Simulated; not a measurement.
# Au2K2TeSe, PBE: a self-consistent calculation at fixed positions

Program: an electronic-structure code (development build), plane waves with its own PAW datasets. The cell is a crystal's, with a point defect. It was generated, and needn't be a real material.

## Input

Lengths are in Å, energies in eV and positions fractional. Keys for the starting density, mixing and convergence are left out.

```yaml
crystal:
  lattice:
    - [2.241955, 4.127026, -0.048016]
    - [-2.221305, 4.115104, -0.034069]
    - [-0.02925, -0.099395, 9.505972]
  atoms:
    - { symbol: Au, position: [0.322468, 0.335686, 0.246202] }
    - { symbol: Au, position: [0.664155, 0.666964, 0.756401] }
    - { symbol: K, position: [0.01624, 0.978201, 0.000692] }
    - { symbol: K, position: [0.012334, 0.007223, 0.494433] }
    - { symbol: Te, position: [0.335532, 0.327354, 0.745029] }
    - { symbol: Se, position: [0.663068, 0.64665, 0.253076] }
kpoints:
  mp_grid: { grid: [5, 5, 2], shift: [0.0, 0.5, 0.5] }
magnetization:
  spin_polarized: false
scf:
  occupations: { method: cold, width: 0.0142 }
  lower_state_search: "off"
hamiltonian:
  pseudopotentials: { kind: paw }
  xc: pbe
basis:
  ecutwfc: 420
```

## Result

- Free energy: -41827.1518 eV per cell, -6971.1920 eV per atom (its zero depends on the PAW datasets)
- Energy extrapolated to zero smearing: -41827.1518 eV per cell
- Valence electrons: 88
- k-points at the start of the run: 25
- Spin: not polarised

Electrons near each atom are the smooth valence density's integral over a sphere (radii in Å: Au 1.40, K 1.40, Te 1.40, Se 1.40). The spheres may overlap, only waves up to 11 Å⁻¹ are summed, and the values aren't ionic charges.

| Atom | Electrons |
|---|---|
| Au 1 | 17.80 |
| Au 2 | 17.94 |
| K 3 | 7.84 |
| K 4 | 7.84 |
| Te 5 | 14.24 |
| Se 6 | 14.97 |

Long-wave Fourier components of the smooth valence density, as its integral over the cell times exp(-iG·r), in electrons:

| h k l | d, Å | Re | Im |
|---|---|---|---|
| 0 0 1 | 9.504 | 0.40 | -0.62 |
| 0 0 2 | 4.752 | -43.5 | 0.66 |
| 1 1 0 | 4.120 | -13.3 | -2.98 |
| 1 0 0 | 3.933 | -13.7 | -0.76 |
| 0 1 0 | 3.916 | -15.1 | 0.59 |
| 1 1 -1 | 3.809 | -2.77 | 1.39 |
| 1 1 1 | 3.753 | 2.48 | -0.05 |
| 1 0 -1 | 3.654 | 3.93 | 0.63 |
| 0 1 -1 | 3.626 | 3.87 | -0.85 |
| 0 1 1 | 3.615 | -4.21 | 3.61 |
| 1 0 1 | 3.615 | -4.16 | -0.36 |
| 0 0 3 | 3.168 | -0.78 | 0.86 |
| 1 1 -2 | 3.145 | 29.9 | 1.70 |
| 1 1 2 | 3.082 | 33.9 | 2.35 |

This state isn't known to be the ground state.
